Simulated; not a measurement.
# Eu3Pt7B2, r2SCAN: a self-consistent calculation at fixed positions

Program: an electronic-structure code (development build), plane waves with its own PAW datasets. The cell matches entry 4334423 of the Crystallography Open Database, at 0.978 times its volume per atom.

## Input

Lengths are in Å, energies in eV and positions fractional. Keys for the starting density, mixing and convergence are left out.

```yaml
crystal:
  lattice:
    - [2.75340413, 1.58967559, 7.57584428]
    - [-2.75340413, 1.58967559, 7.57584428]
    - [0.0, -3.17936111, 7.57584428]
  atoms:
    - { symbol: Eu, position: [0.14405, 0.14405, 0.14405] }
    - { symbol: Eu, position: [0.85595, 0.85595, 0.85595] }
    - { symbol: Eu, position: [0.0, 0.0, 0.0] }
    - { symbol: Pt, position: [0.564, 0.06826, 0.564] }
    - { symbol: Pt, position: [0.564, 0.564, 0.06826] }
    - { symbol: Pt, position: [0.06826, 0.564, 0.564] }
    - { symbol: Pt, position: [0.436, 0.93174, 0.436] }
    - { symbol: Pt, position: [0.93174, 0.436, 0.436] }
    - { symbol: Pt, position: [0.436, 0.436, 0.93174] }
    - { symbol: Pt, position: [0.5, 0.5, 0.5] }
    - { symbol: B, position: [0.331, 0.331, 0.331] }
    - { symbol: B, position: [0.669, 0.669, 0.669] }
kpoints:
  mp_grid: { grid: [4, 4, 4], shift: [0.5, 0.5, 0.5] }
magnetization:
  spin_polarized: false
scf:
  occupations: { method: fermi_dirac }
  lower_state_search: standard
hamiltonian:
  pseudopotentials: { kind: paw }
  xc: r2scan
basis:
  ecutwfc: 500
```

## Result

- Free energy: -114400.6842 eV per cell, -9533.3904 eV per atom (its zero depends on the PAW datasets)
- Energy extrapolated to zero smearing: -114400.4854 eV per cell
- Valence electrons: 183
- k-points at the start of the run: 32 (the crystal's symmetry wasn't imposed)
- Spin: not polarised

Electrons near each atom are the smooth valence density's integral over a sphere (radii in Å: Eu 1.40, Pt 1.40, B 1.15). The spheres may overlap, only waves up to 11 Å⁻¹ are summed, and the values aren't ionic charges.

| Atom | Electrons |
|---|---|
| Eu 1 | 14.76 |
| Eu 2 | 14.76 |
| Eu 3 | 14.82 |
| Pt 4 | 17.28 |
| Pt 5 | 17.28 |
| Pt 6 | 17.28 |
| Pt 7 | 17.28 |
| Pt 8 | 17.28 |
| Pt 9 | 17.28 |
| Pt 10 | 17.06 |
| B 11 | 3.25 |
| B 12 | 3.25 |

Long-wave Fourier components of the smooth valence density, as its integral over the cell times exp(-iG·r), in electrons:

| h k l | d, Å | Re | Im |
|---|---|---|---|
| 1 1 1 | 7.576 | 9.07 | 0.00 |
| 0 0 1 | 4.667 | -14.6 | 0.00 |
| 0 1 0 | 4.667 | -14.6 | 0.00 |
| 1 0 0 | 4.667 | -14.6 | 0.00 |
| 0 1 1 | 4.397 | 0.13 | 0.00 |
| 1 0 1 | 4.397 | 0.13 | 0.00 |
| 1 1 0 | 4.397 | 0.13 | 0.00 |
| 2 2 2 | 3.788 | -17.6 | 0.00 |
| 1 1 2 | 3.653 | 3.57 | 0.00 |
| 1 2 1 | 3.653 | 3.56 | 0.00 |
| 2 1 1 | 3.653 | 3.56 | 0.00 |
| 1 2 2 | 3.290 | 4.65 | 0.00 |
| 2 1 2 | 3.290 | 4.65 | 0.00 |
| 2 2 1 | 3.290 | 4.64 | 0.00 |

This state isn't known to be the ground state.
